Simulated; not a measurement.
# Pd2Sn2, a composed functional: a self-consistent calculation at fixed positions

Program: an electronic-structure code (development build), plane waves with its own PAW datasets. The cell is a known structure type with other elements put in, then strained and with its atoms displaced. It was generated, and needn't be a real material.

## Input

Lengths are in Å, energies in eV and positions fractional. Keys for the starting density, mixing and convergence are left out.

```yaml
crystal:
  lattice:
    - [2.006473, 3.403746, 0.037961]
    - [-1.959148, 3.376423, 0.025003]
    - [0.01833, 0.051423, 5.679401]
  atoms:
    - { symbol: Pd, position: [0.978145, 0.006658, 0.960786] }
    - { symbol: Pd, position: [0.998243, 0.98292, 0.514598] }
    - { symbol: Sn, position: [0.314726, 0.324424, 0.242838] }
    - { symbol: Sn, position: [0.673058, 0.64803, 0.762954] }
kpoints:
  mp_grid: { grid: [5, 5, 3], shift: [0.0, 0.5, 0.5] }
magnetization:
  spin_polarized: false
scf:
  occupations: { method: fermi_dirac, width: 0.06 }
  lower_state_search: "off"
hamiltonian:
  pseudopotentials: { kind: paw }
  xc: { exchange: { rpw86: 0.54, slater: 0.46 }, correlation: vwn5 }
basis:
  ecutwfc: 420
```

## Result

- Free energy: -25964.9358 eV per cell, -6491.2340 eV per atom (its zero depends on the PAW datasets)
- Energy extrapolated to zero smearing: -25964.9185 eV per cell
- Valence electrons: 64
- k-points at the start of the run: 38
- Spin: not polarised

Electrons near each atom are the smooth valence density's integral over a sphere (radii in Å: Pd 1.40, Sn 1.40). The spheres may overlap, only waves up to 11 Å⁻¹ are summed, and the values aren't ionic charges.

| Atom | Electrons |
|---|---|
| Pd 1 | 17.71 |
| Pd 2 | 17.57 |
| Sn 3 | 12.33 |
| Sn 4 | 12.58 |

Long-wave Fourier components of the smooth valence density, as its integral over the cell times exp(-iG·r), in electrons:

| h k l | d, Å | Re | Im |
|---|---|---|---|
| 0 0 1 | 5.679 | 1.06 | 5.29 |
| 1 0 0 | 3.443 | 17.8 | 1.61 |
| 0 1 0 | 3.402 | 16.0 | 0.01 |
| 1 1 0 | 3.389 | 15.7 | 1.51 |
| 1 0 1 | 2.964 | -15.8 | 4.98 |
| 1 1 1 | 2.934 | 12.1 | 4.91 |
| 1 0 -1 | 2.925 | 13.9 | -1.62 |
| 0 1 1 | 2.923 | -14.3 | 1.17 |
| 0 1 -1 | 2.914 | 12.6 | -4.16 |
| 1 1 -1 | 2.887 | -13.5 | -6.03 |
| 0 0 2 | 2.839 | 5.42 | 3.83 |
| 1 0 2 | 2.207 | 18.9 | 3.56 |
| 1 1 2 | 2.196 | 23.0 | 4.81 |
| 0 1 2 | 2.184 | 20.7 | 3.24 |

This state isn't known to be the ground state.
